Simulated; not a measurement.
# Bi2Li2, r2SCAN: a self-consistent calculation at fixed positions

Program: an electronic-structure code (development build), plane waves with its own PAW datasets. The cell is a known structure type with other elements put in, then strained and with its atoms displaced. It was generated, and needn't be a real material.

## Input

Lengths are in Å, energies in eV and positions fractional. Keys for the starting density, mixing and convergence are left out.

```yaml
crystal:
  lattice:
    - [-0.115748, 3.518995, 3.526578]
    - [3.471104, -0.092153, 3.502983]
    - [3.438132, 3.462428, -0.059181]
  atoms:
    - { symbol: Bi, position: [0.969083, 0.971265, 0.018221] }
    - { symbol: Bi, position: [0.274312, 0.249227, 0.201924] }
    - { symbol: Li, position: [0.491471, 0.445561, 0.550284] }
    - { symbol: Li, position: [0.706144, 0.787878, 0.739642] }
kpoints:
  mp_grid: { grid: [4, 5, 5], shift: [0.5, 0.5, 0.0] }
magnetization:
  spin_polarized: false
scf:
  occupations: { method: fermi_dirac, width: 0.0191 }
  lower_state_search: "off"
hamiltonian:
  pseudopotentials: { kind: paw }
  xc: r2scan
basis:
  ecutwfc: 500
```

## Result

- Free energy: -25232.4823 eV per cell, -6308.1206 eV per atom (its zero depends on the PAW datasets)
- Energy extrapolated to zero smearing: -25232.4810 eV per cell
- Valence electrons: 36
- k-points at the start of the run: 50
- Spin: not polarised

Electrons near each atom are the smooth valence density's integral over a sphere (radii in Å: Bi 1.40, Li 1.40). The spheres may overlap, only waves up to 11 Å⁻¹ are summed, and the values aren't ionic charges.

| Atom | Electrons |
|---|---|
| Bi 1 | 12.97 |
| Bi 2 | 12.99 |
| Li 3 | 2.61 |
| Li 4 | 2.58 |

Long-wave Fourier components of the smooth valence density, as its integral over the cell times exp(-iG·r), in electrons:

| h k l | d, Å | Re | Im |
|---|---|---|---|
| 1 0 0 | 4.153 | 5.95 | -6.38 |
| 0 1 0 | 4.115 | 8.81 | -7.21 |
| 0 0 1 | 4.064 | 11.2 | -8.23 |
| 1 1 1 | 3.974 | 6.37 | 10.4 |
| 1 1 0 | 3.543 | -0.71 | 5.52 |
| 1 0 1 | 3.534 | 0.11 | -1.83 |
| 0 1 1 | 3.509 | 0.44 | -1.80 |
| 1 -1 0 | 2.545 | 16.0 | -0.59 |
| 1 0 -1 | 2.524 | 14.9 | 0.09 |
| 0 1 -1 | 2.516 | 14.9 | 0.50 |
| 2 1 1 | 2.489 | 15.1 | 3.58 |
| 1 2 1 | 2.464 | 14.8 | 4.05 |
| 1 1 2 | 2.439 | 14.5 | 3.39 |
| 1 -1 1 | 2.157 | 3.58 | -3.27 |

This state isn't known to be the ground state.
